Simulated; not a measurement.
# Co3O4F3P, PBE: a self-consistent calculation at fixed positions

Program: an electronic-structure code (development build), plane waves with its own PAW datasets. The cell is a known structure type with other elements put in, then strained and with its atoms displaced. It was generated, and needn't be a real material.

## Input

Lengths are in Å, energies in eV and positions fractional. Keys for the starting density, mixing and convergence are left out.

```yaml
crystal:
  lattice:
    - [5.551212, 3.018242, 1.355773]
    - [-5.545749, 2.97989, 1.419094]
    - [-0.030482, -6.035996, 1.470407]
  atoms:
    - { symbol: Co, position: [0.637806, 0.633493, 0.278151] }
    - { symbol: Co, position: [0.270979, 0.611789, 0.612358] }
    - { symbol: Co, position: [0.636284, 0.277276, 0.639434] }
    - { symbol: O, position: [0.179066, 0.181467, 0.979243] }
    - { symbol: O, position: [0.983103, 0.190796, 0.187775] }
    - { symbol: O, position: [0.175901, 0.977496, 0.186596] }
    - { symbol: F, position: [0.354052, 0.480276, 0.813846] }
    - { symbol: F, position: [0.824246, 0.358875, 0.483229] }
    - { symbol: F, position: [0.476049, 0.8142, 0.360018] }
    - { symbol: O, position: [0.661188, 0.66661, 0.66297] }
    - { symbol: P, position: [0.991193, 0.993789, 0.996157] }
kpoints:
  mp_grid: { grid: [5, 5, 5], shift: [0.0, 0.0, 0.0] }
magnetization:
  spin_polarized: false
scf:
  occupations: { method: fermi_dirac }
  lower_state_search: "off"
hamiltonian:
  pseudopotentials: { kind: paw }
  xc: pbe
basis:
  ecutwfc: 420
```

## Result

- Free energy: -20815.8473 eV per cell, -1892.3498 eV per atom (its zero depends on the PAW datasets)
- Energy extrapolated to zero smearing: -20815.5680 eV per cell
- Valence electrons: 101
- k-points at the start of the run: 63
- Spin: not polarised

Electrons near each atom are the smooth valence density's integral over a sphere (radii in Å: Co 1.39, O 0.95, F 0.96, P 1.39). The spheres may overlap, only waves up to 11 Å⁻¹ are summed, and the values aren't ionic charges.

| Atom | Electrons |
|---|---|
| Co 1 | 16.31 |
| Co 2 | 16.80 |
| Co 3 | 16.36 |
| O 4 | 6.17 |
| O 5 | 6.08 |
| O 6 | 6.08 |
| F 7 | 6.69 |
| F 8 | 6.67 |
| F 9 | 6.64 |
| O 10 | 6.03 |
| P 11 | 13.72 |

Long-wave Fourier components of the smooth valence density, as its integral over the cell times exp(-iG·r), in electrons:

| h k l | d, Å | Re | Im |
|---|---|---|---|
| 1 -1 0 | 5.548 | 10.0 | 9.95 |
| 1 0 -1 | 5.309 | 10.1 | -6.43 |
| 0 1 -1 | 5.278 | 8.62 | 7.99 |
| 0 1 0 | 3.871 | -20.6 | 1.42 |
| 0 0 1 | 3.869 | -20.5 | 1.76 |
| 1 0 0 | 3.847 | -17.4 | 2.67 |
| 1 -1 -1 | 3.194 | 22.2 | 12.6 |
| 2 -1 -1 | 3.162 | -17.7 | -29.4 |
| 1 -1 1 | 3.153 | 22.2 | -16.6 |
| 1 -2 1 | 3.142 | -13.6 | 32.4 |
| 1 1 -1 | 3.066 | 22.9 | -15.2 |
| 1 1 -2 | 3.011 | -15.6 | 29.8 |
| 2 -2 0 | 2.774 | 9.57 | 2.96 |
| 1 -2 0 | 2.764 | 14.9 | -21.8 |

This state isn't known to be the ground state.
